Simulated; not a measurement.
# In8GdCr4, r2SCAN +U: a self-consistent calculation at fixed positions

Program: an electronic-structure code (development build), plane waves with its own PAW datasets. The cell is a known structure type with other elements put in, at an estimated volume. It was generated, and needn't be a real material.

## Input

Lengths are in Å, energies in eV and positions fractional. Keys for the starting density, mixing and convergence are left out.

```yaml
crystal:
  lattice:
    - [0.0, 0.0, 5.845884]
    - [5.097975, -5.097975, 2.922942]
    - [5.097975, 5.097975, -2.922942]
  atoms:
    - { symbol: In, position: [0.0, 0.3435, 0.3435] }
    - { symbol: In, position: [0.3435, 0.6565, 0.3435] }
    - { symbol: In, position: [0.0, 0.6565, 0.6565] }
    - { symbol: In, position: [0.6565, 0.3435, 0.6565] }
    - { symbol: Gd, position: [0.0, 0.0, 0.0] }
    - { symbol: In, position: [0.5, 0.784, 0.784] }
    - { symbol: In, position: [0.284, 0.216, 0.784] }
    - { symbol: In, position: [0.5, 0.216, 0.216] }
    - { symbol: In, position: [0.716, 0.784, 0.216] }
    - { symbol: Cr, position: [0.5, 0.0, 0.5] }
    - { symbol: Cr, position: [0.5, 0.5, 0.0] }
    - { symbol: Cr, position: [0.0, 0.0, 0.5] }
    - { symbol: Cr, position: [0.0, 0.5, 0.0] }
kpoints:
  mp_grid: { grid: [4, 3, 3], shift: [0.5, 0.5, 0.5] }
magnetization:
  spin_polarized: false
scf:
  occupations: { method: cold, width: 0.0275 }
hamiltonian:
  pseudopotentials: { kind: paw }
  xc: r2scan
  hubbard:
    projectors: atomic
    sites:
      - { species: Cr, l: d, u_eff: 2.21 }
      - { species: Gd, l: f, u_eff: 5.15 }
basis:
  ecutwfc: 500
```

## Result

- Free energy: -67748.4548 eV per cell, -5211.4196 eV per atom (its zero depends on the PAW datasets)
- Energy extrapolated to zero smearing: -67748.4550 eV per cell
- Valence electrons: 178
- k-points at the start of the run: 18 (the crystal's symmetry wasn't imposed)
- Spin: not polarised

Electrons near each atom are the smooth valence density's integral over a sphere (radii in Å: In 1.40, Gd 1.40, Cr 1.40). The spheres may overlap, only waves up to 11 Å⁻¹ are summed, and the values aren't ionic charges.

| Atom | Electrons |
|---|---|
| In 1 | 11.40 |
| In 2 | 11.40 |
| In 3 | 11.40 |
| In 4 | 11.40 |
| Gd 5 | 15.84 |
| In 6 | 11.46 |
| In 7 | 11.46 |
| In 8 | 11.46 |
| In 9 | 11.46 |
| Cr 10 | 12.97 |
| Cr 11 | 12.97 |
| Cr 12 | 12.98 |
| Cr 13 | 12.98 |

Eigenvalues of the Hubbard occupation matrices (for one spin):

- Gd 5 4f: 0.00 0.00 0.00 0.99 0.99 0.99 0.99
- Cr 10 3d: 0.12 0.30 0.77 0.85 0.89
- Cr 11 3d: 0.12 0.31 0.74 0.85 0.90
- Cr 12 3d: 0.20 0.25 0.81 0.84 0.89
- Cr 13 3d: 0.21 0.27 0.79 0.84 0.90

Long-wave Fourier components of the smooth valence density, as its integral over the cell times exp(-iG·r), in electrons:

| h k l | d, Å | Re | Im |
|---|---|---|---|
| 0 1 0 | 7.210 | 0.09 | 0.00 |
| 0 0 1 | 7.210 | 0.09 | 0.00 |
| 0 1 1 | 5.098 | -18.9 | 0.00 |
| 0 1 -1 | 5.098 | -18.9 | 0.00 |
| 1 0 0 | 5.071 | -1.47 | 0.00 |
| 1 0 -1 | 5.071 | -1.54 | 0.00 |
| 1 1 0 | 5.071 | -1.54 | 0.00 |
| 1 1 -1 | 5.071 | -1.65 | 0.00 |
| 0 2 0 | 3.605 | 8.65 | 0.00 |
| 0 0 2 | 3.605 | 8.65 | 0.00 |
| 1 2 0 | 3.595 | 7.93 | 0.00 |
| 1 0 1 | 3.595 | 7.94 | 0.00 |
| 1 0 -2 | 3.595 | 7.93 | 0.00 |
| 1 1 1 | 3.595 | 7.85 | 0.00 |

A later search on this cell and these settings reached a state 4.4 meV per atom lower, so the state above isn't the ground state.
